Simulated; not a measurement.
# WC, a composed functional: a self-consistent calculation at fixed positions

Program: an electronic-structure code (development build), plane waves with its own PAW datasets. The cell matches entry 2100639 of the Crystallography Open Database, at 0.998 times its volume per atom.

## Input

Lengths are in Å, energies in eV and positions fractional. Keys for the starting density, mixing and convergence are left out.

```yaml
crystal:
  lattice:
    - [2.90168328, 0.0, 0.0]
    - [-1.45084164, 2.51293027, 0.0]
    - [0.0, 0.0, 2.82714023]
  atoms:
    - { symbol: W, position: [0.0, 0.0, 0.0], spin: 1.0 }
    - { symbol: C, position: [0.6667, 0.3333, 0.5] }
kpoints:
  mp_grid: { grid: [4, 4, 4], shift: [0, 0, 0] }
magnetization:
  spin_polarized: true
scf:
  occupations: { method: fermi_dirac }
hamiltonian:
  pseudopotentials: { kind: paw }
  xc: { exchange: pbesol, correlation: pbesol, exx: { coeff: 0.137 } }
basis:
  ecutwfc: 420
```

## Result

The hybrid ran on the mesh above. Its free energy and density were then corrected to a 7×7×6 mesh, by adding the change that a PBEsol run showed between the two meshes.

- Free energy: -10523.1601 eV per cell, -5261.5801 eV per atom (its zero depends on the PAW datasets)
- Valence electrons: 18
- k-points at the start of the run: 21
- Spin: collinear, with every site's spin moment under 0.01 μB

Electrons near each atom are the smooth valence density's integral over a sphere (radii in Å: W 1.40, C 1.06). The spheres may overlap, only waves up to 11 Å⁻¹ are summed, and the values aren't ionic charges.

| Atom | Electrons |
|---|---|
| W 1 | 13.01 |
| C 2 | 4.10 |

Long-wave Fourier components of the smooth valence density, as its integral over the cell times exp(-iG·r), in electrons:

| h k l | d, Å | Re | Im |
|---|---|---|---|
| 0 0 1 | 2.827 | 4.59 | 0.00 |
| 1 -1 0 | 2.513 | 4.83 | -1.60 |
| 0 1 0 | 2.513 | 4.83 | -1.60 |
| 1 0 0 | 2.513 | 4.83 | 1.60 |
| 1 -1 1 | 1.878 | 3.87 | 0.90 |
| 1 -1 -1 | 1.878 | 3.87 | 0.90 |
| 0 1 1 | 1.878 | 3.87 | 0.90 |
| 0 1 -1 | 1.878 | 3.87 | 0.90 |
| 1 0 1 | 1.878 | 3.87 | -0.90 |
| 1 0 -1 | 1.878 | 3.87 | -0.90 |
| 1 -2 0 | 1.451 | 2.03 | 0.00 |
| 2 -1 0 | 1.451 | 2.03 | 0.00 |
| 1 1 0 | 1.451 | 2.03 | 0.00 |
| 0 0 2 | 1.414 | 1.81 | 0.00 |

This state isn't known to be the ground state.
